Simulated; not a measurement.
# F3Pd3Tl3, PBE: a self-consistent calculation at fixed positions

Program: an electronic-structure code (development build), plane waves with its own PAW datasets. The cell is a known structure type with other elements put in, at an estimated volume. It was generated, and needn't be a real material.

## Input

Lengths are in Å, energies in eV and positions fractional. Keys for the starting density, mixing and convergence are left out.

```yaml
crystal:
  lattice:
    - [3.605033, 6.244101, 0.0]
    - [-3.605033, 6.244101, 0.0]
    - [0.0, 0.0, 3.641929]
  atoms:
    - { symbol: F, position: [0.585, 0.415, 0.5] }
    - { symbol: F, position: [0.415, 0.0, 0.5] }
    - { symbol: F, position: [0.0, 0.585, 0.5] }
    - { symbol: Pd, position: [0.0, 0.0, 0.5] }
    - { symbol: Pd, position: [0.3333, 0.3334, 0.0] }
    - { symbol: Pd, position: [0.6667, 0.6666, 0.0] }
    - { symbol: Tl, position: [0.245, 0.755, 0.0] }
    - { symbol: Tl, position: [0.755, 0.0, 0.0] }
    - { symbol: Tl, position: [0.0, 0.245, 0.0] }
kpoints:
  mp_grid: { grid: [3, 3, 5], shift: [0.0, 0.0, 0.0] }
magnetization:
  spin_polarized: false
scf:
  occupations: { method: fermi_dirac }
  lower_state_search: "off"
hamiltonian:
  pseudopotentials: { kind: paw }
  xc: pbe
basis:
  ecutwfc: 420
```

## Result

- Free energy: -57670.6534 eV per cell, -6407.8504 eV per atom (its zero depends on the PAW datasets)
- Energy extrapolated to zero smearing: -57670.5705 eV per cell
- Valence electrons: 114
- k-points at the start of the run: 12
- Spin: not polarised

Electrons near each atom are the smooth valence density's integral over a sphere (radii in Å: F 0.96, Pd 1.40, Tl 1.40). The spheres may overlap, only waves up to 11 Å⁻¹ are summed, and the values aren't ionic charges.

| Atom | Electrons |
|---|---|
| F 1 | 6.57 |
| F 2 | 6.56 |
| F 3 | 6.57 |
| Pd 4 | 17.75 |
| Pd 5 | 16.96 |
| Pd 6 | 16.96 |
| Tl 7 | 11.41 |
| Tl 8 | 11.41 |
| Tl 9 | 11.41 |

Long-wave Fourier components of the smooth valence density, as its integral over the cell times exp(-iG·r), in electrons:

| h k l | d, Å | Re | Im |
|---|---|---|---|
| 1 0 0 | 6.244 | 6.80 | 0.00 |
| 1 1 0 | 6.244 | 6.80 | 0.00 |
| 0 1 0 | 6.244 | 6.78 | 0.00 |
| 0 0 1 | 3.642 | 19.9 | 0.00 |
| 2 1 0 | 3.605 | 24.6 | -4.47 |
| 1 -1 0 | 3.605 | 24.6 | 4.47 |
| 1 2 0 | 3.605 | 24.6 | 4.47 |
| 1 0 1 | 3.146 | -12.4 | 0.00 |
| 1 0 -1 | 3.146 | -12.4 | 0.00 |
| 1 1 1 | 3.146 | -12.4 | 0.00 |
| 1 1 -1 | 3.146 | -12.4 | 0.00 |
| 0 1 1 | 3.146 | -12.5 | 0.00 |
| 0 1 -1 | 3.146 | -12.5 | 0.00 |
| 2 0 0 | 3.122 | 3.95 | 0.00 |

This state isn't known to be the ground state.
